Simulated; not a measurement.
# AuSiBCo3, PBE: a self-consistent calculation at fixed positions

Program: an electronic-structure code (development build), plane waves with its own PAW datasets. The cell is a crystal's, with a point defect. It was generated, and needn't be a real material.

## Input

Lengths are in Å, energies in eV and positions fractional. Keys for the starting density, mixing and convergence are left out.

```yaml
crystal:
  lattice:
    - [4.996638, -0.081741, -0.005078]
    - [-2.569109, 4.34269, 0.015383]
    - [-0.003108, 0.009077, 3.048126]
  atoms:
    - { symbol: Au, position: [0.004321, 0.020288, 0.030406] }
    - { symbol: Si, position: [0.382171, 0.708166, 0.009432] }
    - { symbol: B, position: [0.676815, 0.311377, 0.992771] }
    - { symbol: Co, position: [0.55095, 0.054276, 0.491654] }
    - { symbol: Co, position: [0.482087, 0.490256, 0.538218] }
    - { symbol: Co, position: [0.006343, 0.48265, 0.514062] }
kpoints:
  mp_grid: { grid: [4, 4, 6], shift: [0.5, 0.5, 0.0] }
magnetization:
  spin_polarized: false
scf:
  occupations: { method: fermi_dirac }
  lower_state_search: "off"
hamiltonian:
  pseudopotentials: { kind: paw }
  xc: pbe
basis:
  ecutwfc: 420
```

## Result

- Free energy: -29317.9785 eV per cell, -4886.3297 eV per atom (its zero depends on the PAW datasets)
- Energy extrapolated to zero smearing: -29317.8885 eV per cell
- Valence electrons: 77
- k-points at the start of the run: 48
- Spin: not polarised

Electrons near each atom are the smooth valence density's integral over a sphere (radii in Å: Au 1.40, Si 1.40, B 1.15, Co 1.39). The spheres may overlap, only waves up to 11 Å⁻¹ are summed, and the values aren't ionic charges.

| Atom | Electrons |
|---|---|
| Au 1 | 17.79 |
| Si 2 | 4.91 |
| B 3 | 3.23 |
| Co 4 | 17.95 |
| Co 5 | 17.43 |
| Co 6 | 17.54 |

Long-wave Fourier components of the smooth valence density, as its integral over the cell times exp(-iG·r), in electrons:

| h k l | d, Å | Re | Im |
|---|---|---|---|
| 1 -1 0 | 4.382 | -2.00 | 4.56 |
| 0 1 0 | 4.300 | -1.92 | -9.00 |
| 1 0 0 | 4.259 | -1.44 | 2.31 |
| 0 0 1 | 3.048 | -23.6 | 1.25 |
| 1 -2 0 | 2.522 | -0.03 | -4.96 |
| 1 -1 -1 | 2.508 | 20.2 | -1.77 |
| 2 -1 0 | 2.497 | -0.33 | -2.88 |
| 1 -1 1 | 2.497 | 20.0 | -0.82 |
| 0 1 1 | 2.494 | 20.3 | -2.01 |
| 1 0 1 | 2.480 | 19.4 | -4.56 |
| 0 1 -1 | 2.480 | 20.4 | 10.2 |
| 1 0 -1 | 2.477 | 18.5 | 1.32 |
| 1 1 0 | 2.452 | 1.76 | 6.42 |
| 2 -2 0 | 2.191 | 38.2 | 0.68 |

This state isn't known to be the ground state.
